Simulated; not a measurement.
# TlY, r2SCAN: a self-consistent calculation at fixed positions

Program: an electronic-structure code (development build), plane waves with its own PAW datasets. The cell is a known structure type with other elements put in, at an estimated volume. It was generated, and needn't be a real material.

## Input

Lengths are in Å, energies in eV and positions fractional. Keys for the starting density, mixing and convergence are left out.

```yaml
crystal:
  lattice:
    - [3.702259, 0.0, 0.0]
    - [0.0, 3.702259, 0.0]
    - [0.0, 0.0, 3.702259]
  atoms:
    - { symbol: Tl, position: [0.5, 0.5, 0.5] }
    - { symbol: "Y", position: [0.0, 0.0, 0.0] }
kpoints:
  mp_grid: { grid: [5, 5, 5], shift: [0.0, 0.0, 0.0] }
magnetization:
  spin_polarized: false
scf:
  occupations: { method: fermi_dirac, width: 0.0166 }
  lower_state_search: "off"
hamiltonian:
  pseudopotentials: { kind: paw }
  xc: r2scan
basis:
  ecutwfc: 500
```

## Result

- Free energy: -15319.2321 eV per cell, -7659.6160 eV per atom (its zero depends on the PAW datasets)
- Energy extrapolated to zero smearing: -15319.2314 eV per cell
- Valence electrons: 24
- k-points at the start of the run: 10
- Spin: not polarised

Electrons near each atom are the smooth valence density's integral over a sphere (radii in Å: Tl 1.40, Y 1.40). The spheres may overlap, only waves up to 11 Å⁻¹ are summed, and the values aren't ionic charges.

| Atom | Electrons |
|---|---|
| Tl 1 | 11.51 |
| Y 2 | 8.84 |

Long-wave Fourier components of the smooth valence density, as its integral over the cell times exp(-iG·r), in electrons:

| h k l | d, Å | Re | Im |
|---|---|---|---|
| 0 0 1 | 3.702 | -2.05 | 0.00 |
| 0 1 0 | 3.702 | -2.05 | 0.00 |
| 1 0 0 | 3.702 | -2.05 | 0.00 |
| 0 1 1 | 2.618 | 10.2 | 0.00 |
| 0 1 -1 | 2.618 | 10.2 | 0.00 |
| 1 0 1 | 2.618 | 10.2 | 0.00 |
| 1 0 -1 | 2.618 | 10.2 | 0.00 |
| 1 1 0 | 2.618 | 10.2 | 0.00 |
| 1 -1 0 | 2.618 | 10.2 | 0.00 |
| 1 1 1 | 2.138 | -0.90 | 0.00 |
| 1 1 -1 | 2.138 | -0.90 | 0.00 |
| 1 -1 1 | 2.138 | -0.90 | 0.00 |
| 1 -1 -1 | 2.138 | -0.90 | 0.00 |
| 0 0 2 | 1.851 | 5.62 | 0.00 |

This state isn't known to be the ground state.
